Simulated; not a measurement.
# RuY, PBE: a self-consistent calculation at fixed positions

Program: an electronic-structure code (development build), plane waves with its own PAW datasets. The system is an isolated atom, molecule or cluster in a periodic box.

## Input

Lengths are in Å, energies in eV and positions fractional. Keys for the starting density, mixing and convergence are left out.

```yaml
crystal:
  lattice:
    - [12.944453, 0.0, 0.0]
    - [0.0, 9.003261, 0.0]
    - [0.0, 0.0, 12.089956]
  atoms:
    - { symbol: Ru, position: [0.605064, 0.587076, 0.299881] }
    - { symbol: "Y", position: [0.900653, 0.544945, 0.316492] }
kpoints:
  mp_grid: { grid: [1, 1, 1], shift: [0.0, 0.0, 0.0] }
magnetization:
  spin_polarized: false
scf:
  occupations: { method: methfessel_paxton, width: 0.0267 }
  lower_state_search: "off"
hamiltonian:
  pseudopotentials: { kind: paw }
  xc: pbe
basis:
  ecutwfc: 420
```

## Result

- Free energy: -9715.7753 eV per cell, -4857.8877 eV per atom (its zero depends on the PAW datasets)
- Energy extrapolated to zero smearing: -9715.7740 eV per cell
- Valence electrons: 27
- k-points at the start of the run: 1
- Spin: not polarised

Electrons near each atom are the smooth valence density's integral over a sphere (radii in Å: Ru 1.40, Y 1.40). The spheres may overlap, only waves up to 11 Å⁻¹ are summed, and the values aren't ionic charges.

| Atom | Electrons |
|---|---|
| Ru 1 | 14.61 |
| Y 2 | 8.61 |

Long-wave Fourier components of the smooth valence density, as its integral over the cell times exp(-iG·r), in electrons:

| h k l | d, Å | Re | Im |
|---|---|---|---|
| 1 0 0 | 12.944 | -3.98 | 15.7 |
| 0 0 1 | 12.090 | -8.92 | -24.1 |
| 0 1 0 | 9.003 | -22.2 | 10.6 |
| 1 0 1 | 8.835 | 14.5 | -1.01 |
| 1 0 -1 | 8.835 | -13.5 | -9.34 |
| 1 1 0 | 7.391 | -3.45 | -16.9 |
| 1 -1 0 | 7.391 | 8.95 | -8.99 |
| 0 1 1 | 7.221 | 17.0 | 16.5 |
| 0 1 -1 | 7.221 | -2.16 | -23.3 |
| 2 0 0 | 6.472 | 5.99 | -5.37 |
| 1 1 1 | 6.306 | -13.6 | 7.99 |
| 1 1 -1 | 6.306 | 17.1 | 2.61 |
| 1 -1 1 | 6.306 | -10.1 | -5.24 |
| 1 -1 -1 | 6.306 | 5.67 | 11.9 |

This state isn't known to be the ground state.
